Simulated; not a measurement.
# Ir3C, r2SCAN: a self-consistent calculation at fixed positions

Program: an electronic-structure code (development build), plane waves with its own PAW datasets. The cell is a known structure type with other elements put in, at an estimated volume. It was generated, and needn't be a real material.

## Input

Lengths are in Å, energies in eV and positions fractional. Keys for the starting density, mixing and convergence are left out.

```yaml
crystal:
  lattice:
    - [3.661195, 0.0, 0.0]
    - [0.0, 3.661195, 0.0]
    - [0.0, 0.0, 3.661195]
  atoms:
    - { symbol: Ir, position: [0.0, 0.5, 0.5] }
    - { symbol: Ir, position: [0.5, 0.0, 0.5] }
    - { symbol: Ir, position: [0.5, 0.5, 0.0] }
    - { symbol: C, position: [0.0, 0.0, 0.0] }
kpoints:
  mp_grid: { grid: [5, 5, 5], shift: [0.5, 0.5, 0.5] }
magnetization:
  spin_polarized: false
scf:
  occupations: { method: cold, width: 0.0936 }
  lower_state_search: "off"
hamiltonian:
  pseudopotentials: { kind: paw }
  xc: r2scan
basis:
  ecutwfc: 500
```

## Result

- Free energy: -36091.2888 eV per cell, -9022.8222 eV per atom (its zero depends on the PAW datasets)
- Energy extrapolated to zero smearing: -36091.2872 eV per cell
- Valence electrons: 55
- k-points at the start of the run: 10
- Spin: not polarised

Electrons near each atom are the smooth valence density's integral over a sphere (radii in Å: Ir 1.40, C 1.06). The spheres may overlap, only waves up to 11 Å⁻¹ are summed, and the values aren't ionic charges.

| Atom | Electrons |
|---|---|
| Ir 1 | 16.43 |
| Ir 2 | 16.43 |
| Ir 3 | 16.43 |
| C 4 | 3.27 |

Long-wave Fourier components of the smooth valence density, as its integral over the cell times exp(-iG·r), in electrons:

| h k l | d, Å | Re | Im |
|---|---|---|---|
| 0 0 1 | 3.661 | -9.07 | 0.00 |
| 0 1 0 | 3.661 | -9.07 | 0.00 |
| 1 0 0 | 3.661 | -9.07 | 0.00 |
| 0 1 1 | 2.589 | -6.66 | 0.00 |
| 0 1 -1 | 2.589 | -6.66 | 0.00 |
| 1 0 1 | 2.589 | -6.66 | 0.00 |
| 1 0 -1 | 2.589 | -6.66 | 0.00 |
| 1 1 0 | 2.589 | -6.66 | 0.00 |
| 1 -1 0 | 2.589 | -6.66 | 0.00 |
| 1 1 1 | 2.114 | 20.1 | 0.00 |
| 1 1 -1 | 2.114 | 20.1 | 0.00 |
| 1 -1 1 | 2.114 | 20.1 | 0.00 |
| 1 -1 -1 | 2.114 | 20.1 | 0.00 |
| 0 0 2 | 1.831 | 15.1 | 0.00 |

This state isn't known to be the ground state.
